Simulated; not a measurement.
# Rb3F6Ti, PBE: a self-consistent calculation at fixed positions

Program: an electronic-structure code (development build), plane waves with its own PAW datasets. The cell is a known structure type with other elements put in, then strained and with its atoms displaced. It was generated, and needn't be a real material.

## Input

Lengths are in Å, energies in eV and positions fractional. Keys for the starting density, mixing and convergence are left out.

```yaml
crystal:
  lattice:
    - [0.028811, 6.427775, -0.019053]
    - [6.432227, 0.028811, 0.019757]
    - [3.216253, 3.24205, -4.581802]
  atoms:
    - { symbol: Rb, position: [0.511565, 0.483828, 0.006265] }
    - { symbol: F, position: [0.188326, 0.209571, 0.586831] }
    - { symbol: F, position: [0.787316, 0.785202, 0.429619] }
    - { symbol: Rb, position: [0.765993, 0.278651, 0.485424] }
    - { symbol: Rb, position: [0.24402, 0.76307, 0.521665] }
    - { symbol: F, position: [0.994375, 0.296356, 0.994971] }
    - { symbol: F, position: [0.288459, 0.005805, 0.99941] }
    - { symbol: F, position: [0.001105, 0.740398, 0.99684] }
    - { symbol: F, position: [0.704416, 0.003425, 0.99871] }
    - { symbol: Ti, position: [0.009736, 0.989988, 0.006862] }
kpoints:
  mp_grid: { grid: [4, 4, 4], shift: [0.5, 0.0, 0.0] }
magnetization:
  spin_polarized: false
scf:
  occupations: { method: fermi_dirac }
  lower_state_search: "off"
hamiltonian:
  pseudopotentials: { kind: paw }
  xc: pbe
basis:
  ecutwfc: 420
```

## Result

- Free energy: -17163.0474 eV per cell, -1716.3047 eV per atom (its zero depends on the PAW datasets)
- Energy extrapolated to zero smearing: -17162.9380 eV per cell
- Valence electrons: 81
- k-points at the start of the run: 32
- Spin: not polarised

Electrons near each atom are the smooth valence density's integral over a sphere (radii in Å: Rb 1.40, F 0.96, Ti 1.40). The spheres may overlap, only waves up to 11 Å⁻¹ are summed, and the values aren't ionic charges.

| Atom | Electrons |
|---|---|
| Rb 1 | 7.46 |
| F 2 | 6.73 |
| F 3 | 6.73 |
| Rb 4 | 7.49 |
| Rb 5 | 7.50 |
| F 6 | 6.74 |
| F 7 | 6.78 |
| F 8 | 6.88 |
| F 9 | 6.73 |
| Ti 10 | 13.16 |

Long-wave Fourier components of the smooth valence density, as its integral over the cell times exp(-iG·r), in electrons:

| h k l | d, Å | Re | Im |
|---|---|---|---|
| 0 1 0 | 5.280 | 16.5 | -0.14 |
| 1 0 1 | 5.277 | 15.7 | 0.27 |
| 0 1 1 | 5.249 | 16.6 | -0.40 |
| 1 0 0 | 5.247 | 17.7 | 0.34 |
| 0 0 1 | 4.582 | 17.4 | 0.63 |
| 1 1 1 | 4.567 | 10.6 | 2.48 |
| 1 -1 0 | 4.526 | 9.87 | -2.99 |
| 1 1 0 | 3.235 | 6.48 | -2.07 |
| 1 1 2 | 3.234 | 5.83 | -2.59 |
| 1 -1 1 | 3.234 | 5.28 | -2.04 |
| 0 2 1 | 3.216 | 33.2 | 0.24 |
| 2 0 1 | 3.214 | 33.9 | -1.63 |
| 1 -1 -1 | 3.206 | 6.24 | -1.48 |
| 0 1 -1 | 2.766 | 5.88 | -0.53 |

This state isn't known to be the ground state.
